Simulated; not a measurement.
# OBr, a composed functional: a self-consistent calculation at fixed positions

Program: an electronic-structure code (development build), plane waves with its own PAW datasets. The system is an isolated atom, molecule or cluster in a periodic box.

## Input

Lengths are in Å, energies in eV and positions fractional. Keys for the starting density, mixing and convergence are left out.

```yaml
crystal:
  lattice:
    - [9.331835, 0.0, 0.0]
    - [0.0, 13.302072, 0.0]
    - [0.0, 0.0, 12.946407]
  atoms:
    - { symbol: O, position: [0.647651, 0.405802, 0.025778] }
    - { symbol: Br, position: [0.63148, 0.298005, 0.15604] }
kpoints:
  mp_grid: { grid: [1, 1, 1], shift: [0.0, 0.0, 0.0] }
magnetization:
  spin_polarized: false
scf:
  occupations: { method: cold, width: 0.1568 }
  lower_state_search: "off"
hamiltonian:
  pseudopotentials: { kind: paw }
  xc: { exchange: r2scan, correlation: pbe }
basis:
  ecutwfc: 500
```

## Result

- Free energy: -3354.5044 eV per cell, -1677.2522 eV per atom (its zero depends on the PAW datasets)
- Energy extrapolated to zero smearing: -3354.4862 eV per cell
- Valence electrons: 13
- k-points at the start of the run: 1
- Spin: not polarised

Electrons near each atom are the smooth valence density's integral over a sphere (radii in Å: O 0.95, Br 1.40). The spheres may overlap, only waves up to 11 Å⁻¹ are summed, and the values aren't ionic charges.

| Atom | Electrons |
|---|---|
| O 1 | 5.16 |
| Br 2 | 5.74 |

Long-wave Fourier components of the smooth valence density, as its integral over the cell times exp(-iG·r), in electrons:

| h k l | d, Å | Re | Im |
|---|---|---|---|
| 0 1 0 | 13.302 | -6.96 | -9.60 |
| 0 0 1 | 12.946 | 9.60 | -6.38 |
| 1 0 0 | 9.332 | -7.74 | 9.28 |
| 0 1 1 | 9.278 | -11.3 | -4.23 |
| 0 1 -1 | 9.278 | -0.41 | -8.95 |
| 1 1 0 | 7.639 | 10.8 | 0.62 |
| 1 -1 0 | 7.639 | -2.66 | -10.9 |
| 1 0 1 | 7.570 | -1.31 | 10.9 |
| 1 0 -1 | 7.570 | -10.0 | 3.12 |
| 0 2 0 | 6.651 | -2.53 | 8.53 |
| 1 1 1 | 6.579 | 9.80 | -5.58 |
| 1 1 -1 | 6.579 | 6.47 | 4.65 |
| 1 -1 1 | 6.579 | -6.29 | -6.05 |
| 1 -1 -1 | 6.579 | 3.67 | -10.6 |

This state isn't known to be the ground state.
